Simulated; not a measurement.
# Al2O4H2Ni2Se2Sb4, revPBE: a self-consistent calculation at fixed positions

Program: an electronic-structure code (development build), plane waves with its own PAW datasets. The cell is a stack of two films. It was generated, and needn't be a real material.

## Input

Lengths are in Å, energies in eV and positions fractional. Keys for the starting density, mixing and convergence are left out.

```yaml
crystal:
  lattice:
    - [3.512381, 0.039883, -0.013409]
    - [-0.047854, -4.07715, 0.012383]
    - [-0.063621, -0.048967, 16.612268]
  atoms:
    - { symbol: Al, position: [0.6429, 0.351097, 0.093252] }
    - { symbol: Al, position: [0.136161, 0.827779, 0.214082] }
    - { symbol: O, position: [0.647886, 0.597709, 0.173649] }
    - { symbol: O, position: [0.14765, 0.559474, 0.063674] }
    - { symbol: O, position: [0.648061, 0.094361, 0.015361] }
    - { symbol: O, position: [0.146257, 0.071232, 0.128299] }
    - { symbol: H, position: [0.625751, 0.272284, 0.218619] }
    - { symbol: H, position: [0.173418, 0.857266, 0.097333] }
    - { symbol: Ni, position: [0.547112, 0.130902, 0.890967] }
    - { symbol: Ni, position: [0.026532, 0.662587, 0.890735] }
    - { symbol: Se, position: [0.525781, 0.63748, 0.722548] }
    - { symbol: Se, position: [0.032758, 0.140296, 0.335669] }
    - { symbol: Sb, position: [0.567203, 0.650601, 0.392309] }
    - { symbol: Sb, position: [0.067371, 0.137746, 0.653375] }
    - { symbol: Sb, position: [0.575783, 0.12419, 0.518022] }
    - { symbol: Sb, position: [0.03819, 0.623276, 0.519466] }
kpoints:
  mp_grid: { grid: [5, 5, 1], shift: [0.0, 0.5, 0.5] }
magnetization:
  spin_polarized: false
scf:
  occupations: { method: fermi_dirac, width: 0.1398 }
  lower_state_search: "off"
hamiltonian:
  pseudopotentials: { kind: paw }
  xc: revpbe
basis:
  ecutwfc: 420
```

## Result

- Free energy: -51971.0481 eV per cell, -3248.1905 eV per atom (its zero depends on the PAW datasets)
- Energy extrapolated to zero smearing: -51970.6428 eV per cell
- Valence electrons: 160
- k-points at the start of the run: 13
- Spin: not polarised

Electrons near each atom are the smooth valence density's integral over a sphere (radii in Å: Al 1.40, O 0.95, H 0.66, Ni 1.38, Se 1.40, Sb 1.40). The spheres may overlap, only waves up to 11 Å⁻¹ are summed, and the values aren't ionic charges.

| Atom | Electrons |
|---|---|
| Al 1 | 4.20 |
| Al 2 | 2.81 |
| O 3 | 5.76 |
| O 4 | 5.67 |
| O 5 | 5.61 |
| O 6 | 5.94 |
| H 7 | 0.52 |
| H 8 | 1.04 |
| Ni 9 | 17.08 |
| Ni 10 | 16.93 |
| Se 11 | 14.87 |
| Se 12 | 15.14 |
| Sb 13 | 13.29 |
| Sb 14 | 13.10 |
| Sb 15 | 13.62 |
| Sb 16 | 13.66 |

Long-wave Fourier components of the smooth valence density, as its integral over the cell times exp(-iG·r), in electrons:

| h k l | d, Å | Re | Im |
|---|---|---|---|
| 0 0 1 | 16.612 | -9.85 | 12.6 |
| 0 0 2 | 8.306 | 15.0 | 15.8 |
| 0 0 3 | 5.537 | -4.36 | 6.36 |
| 0 0 4 | 4.153 | -26.3 | 9.17 |
| 0 1 0 | 4.076 | 3.03 | 1.81 |
| 0 1 1 | 3.964 | -4.34 | -1.30 |
| 0 1 -1 | 3.954 | 6.62 | 3.57 |
| 0 1 2 | 3.668 | -1.59 | -1.43 |
| 0 1 -2 | 3.651 | 7.98 | -3.87 |
| 1 0 0 | 3.512 | 1.10 | 3.42 |
| 1 0 -1 | 3.441 | -1.98 | 6.89 |
| 1 0 1 | 3.430 | -2.13 | -9.54 |
| 0 0 5 | 3.322 | -46.3 | 13.0 |
| 0 1 3 | 3.292 | 22.3 | 2.51 |

This state isn't known to be the ground state.
